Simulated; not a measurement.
# O8Cs4W2, a composed functional: a self-consistent calculation at fixed positions

Program: an electronic-structure code (development build), plane waves with its own PAW datasets. The cell is a known structure type with other elements put in, at an estimated volume. It was generated, and needn't be a real material.

## Input

Lengths are in Å, energies in eV and positions fractional. Keys for the starting density, mixing and convergence are left out.

```yaml
crystal:
  lattice:
    - [0.0, 6.3481, 0.0]
    - [6.48496, -3.17405, 0.0]
    - [3.455114, 0.0, -7.14089]
  atoms:
    - { symbol: O, position: [0.084, 0.168, 0.649] }
    - { symbol: O, position: [0.916, 0.832, 0.351] }
    - { symbol: Cs, position: [0.517, 0.034, 0.757] }
    - { symbol: Cs, position: [0.483, 0.966, 0.243] }
    - { symbol: O, position: [0.38, 0.282, 0.926] }
    - { symbol: O, position: [0.098, 0.718, 0.074] }
    - { symbol: O, position: [0.62, 0.718, 0.074] }
    - { symbol: O, position: [0.902, 0.282, 0.926] }
    - { symbol: O, position: [0.336, 0.672, 0.623] }
    - { symbol: O, position: [0.664, 0.328, 0.377] }
    - { symbol: W, position: [0.175, 0.35, 0.773] }
    - { symbol: W, position: [0.825, 0.65, 0.227] }
    - { symbol: Cs, position: [0.846, 0.692, 0.738] }
    - { symbol: Cs, position: [0.154, 0.308, 0.262] }
kpoints:
  mp_grid: { grid: [3, 3, 3], shift: [0.0, 0.5, 0.0] }
magnetization:
  spin_polarized: false
scf:
  occupations: { method: methfessel_paxton, width: 0.0167 }
  lower_state_search: "off"
hamiltonian:
  pseudopotentials: { kind: paw }
  xc: { exchange: { rpw86: 0.69, rpbe: 0.31 }, correlation: lyp }
basis:
  ecutwfc: 420
```

## Result

- Free energy: -48274.5658 eV per cell, -3448.1833 eV per atom (its zero depends on the PAW datasets)
- Energy extrapolated to zero smearing: -48274.5658 eV per cell
- Valence electrons: 112
- k-points at the start of the run: 10
- Spin: not polarised

Electrons near each atom are the smooth valence density's integral over a sphere (radii in Å: O 0.95, Cs 1.40, W 1.40). The spheres may overlap, only waves up to 11 Å⁻¹ are summed, and the values aren't ionic charges.

| Atom | Electrons |
|---|---|
| O 1 | 5.70 |
| O 2 | 5.70 |
| Cs 3 | 6.72 |
| Cs 4 | 6.72 |
| O 5 | 5.66 |
| O 6 | 5.66 |
| O 7 | 5.66 |
| O 8 | 5.66 |
| O 9 | 5.64 |
| O 10 | 5.64 |
| W 11 | 13.23 |
| W 12 | 13.23 |
| Cs 13 | 6.73 |
| Cs 14 | 6.73 |

Long-wave Fourier components of the smooth valence density, as its integral over the cell times exp(-iG·r), in electrons:

| h k l | d, Å | Re | Im |
|---|---|---|---|
| 0 0 1 | 7.141 | 8.64 | 0.00 |
| 0 1 1 | 5.970 | 15.0 | 0.00 |
| 0 1 0 | 5.838 | -9.32 | 0.00 |
| 1 0 0 | 5.577 | 9.49 | 0.00 |
| 1 -1 0 | 5.577 | 9.49 | 0.00 |
| 1 0 1 | 4.920 | 18.8 | 0.00 |
| 1 -1 -1 | 4.920 | 18.8 | 0.00 |
| 1 0 -1 | 4.009 | -18.6 | 0.00 |
| 1 -1 1 | 4.009 | -18.6 | 0.00 |
| 0 1 2 | 3.893 | 22.7 | 0.00 |
| 0 1 -1 | 3.784 | -21.6 | 0.00 |
| 0 0 2 | 3.570 | -23.0 | 0.00 |
| 1 1 1 | 3.555 | -8.68 | 0.00 |
| 1 -2 -1 | 3.555 | -8.68 | 0.00 |

This state isn't known to be the ground state.
